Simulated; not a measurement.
# P2Cs2H4O8, a composed functional: a self-consistent calculation at fixed positions

Program: an electronic-structure code (development build), plane waves with its own PAW datasets. The cell is a known structure type with other elements put in, at an estimated volume, with no exact symmetry. It was generated, and needn't be a real material.

## Input

Lengths are in Å, energies in eV and positions fractional. Keys for the starting density, mixing and convergence are left out.

```yaml
crystal:
  lattice:
    - [6.271672, 0.01131904, 4.38550441]
    - [0.00811124, 6.29592049, 0.00443316]
    - [-1.71163605, 0.00118726, 4.52433406]
  atoms:
    - { symbol: P, position: [0.242565, 0.759507, 0.273922] }
    - { symbol: P, position: [0.751831, 0.262284, 0.703551] }
    - { symbol: Cs, position: [0.252261, 0.229844, 0.782344] }
    - { symbol: Cs, position: [0.733735, 0.748921, 0.214472] }
    - { symbol: H, position: [0.418745, 0.751063, 0.771837] }
    - { symbol: H, position: [0.583473, 0.224611, 0.201869] }
    - { symbol: O, position: [0.403079, 0.750651, 0.995227] }
    - { symbol: O, position: [0.594688, 0.246801, 0.02817] }
    - { symbol: O, position: [0.335852, 0.743343, 0.536021] }
    - { symbol: O, position: [0.663147, 0.251894, 0.465291] }
    - { symbol: H, position: [0.99502, 0.490699, 0.477965] }
    - { symbol: H, position: [0.005968, 0.001643, 0.506755] }
    - { symbol: O, position: [0.135622, 0.535844, 0.27296] }
    - { symbol: O, position: [0.872774, 0.057741, 0.698889] }
    - { symbol: O, position: [0.859874, 0.457167, 0.739952] }
    - { symbol: O, position: [0.129839, 0.951646, 0.296295] }
kpoints:
  mp_grid: { grid: [3, 3, 4], shift: [0.5, 0.0, 0.5] }
magnetization:
  spin_polarized: false
scf:
  occupations: { method: methfessel_paxton, width: 0.01 }
  lower_state_search: "off"
hamiltonian:
  pseudopotentials: { kind: paw }
  xc:
    exchange: { pbe: { weight: 1.0, kappa: 1.194, mu: 0.1518 } }
    correlation: pbe
basis:
  ecutwfc: 420
```

## Result

- Free energy: -17273.3781 eV per cell, -1079.5861 eV per atom (its zero depends on the PAW datasets)
- Energy extrapolated to zero smearing: -17273.3781 eV per cell
- Valence electrons: 80
- k-points at the start of the run: 18
- Spin: not polarised

Electrons near each atom are the smooth valence density's integral over a sphere (radii in Å: P 1.39, Cs 1.40, H 0.66, O 0.95). The spheres may overlap, only waves up to 11 Å⁻¹ are summed, and the values aren't ionic charges.

| Atom | Electrons |
|---|---|
| P 1 | 9.13 |
| P 2 | 9.22 |
| Cs 3 | 6.72 |
| Cs 4 | 6.72 |
| H 5 | 0.86 |
| H 6 | 1.48 |
| O 7 | 5.96 |
| O 8 | 6.05 |
| O 9 | 5.82 |
| O 10 | 5.93 |
| H 11 | 0.58 |
| H 12 | 0.73 |
| O 13 | 5.79 |
| O 14 | 5.89 |
| O 15 | 5.89 |
| O 16 | 5.99 |

Long-wave Fourier components of the smooth valence density, as its integral over the cell times exp(-iG·r), in electrons:

| h k l | d, Å | Re | Im |
|---|---|---|---|
| 1 0 0 | 7.418 | -0.46 | -0.05 |
| 0 1 0 | 6.296 | 0.39 | -0.59 |
| 1 1 0 | 4.807 | 15.8 | -1.80 |
| 1 -1 0 | 4.793 | -15.4 | -0.41 |
| 0 0 1 | 4.689 | -4.23 | -0.84 |
| 1 0 1 | 4.494 | -15.3 | 0.85 |
| 0 1 -1 | 3.761 | -15.4 | 0.25 |
| 0 1 1 | 3.760 | 12.8 | 0.59 |
| 2 0 0 | 3.709 | -14.3 | -0.89 |
| 1 1 1 | 3.660 | -0.23 | -0.20 |
| 1 -1 1 | 3.655 | -0.26 | -0.18 |
| 1 0 -1 | 3.585 | 0.08 | -0.85 |
| 2 0 1 | 3.335 | -16.7 | -0.37 |
| 2 1 0 | 3.200 | -10.8 | -0.43 |

This state isn't known to be the ground state.
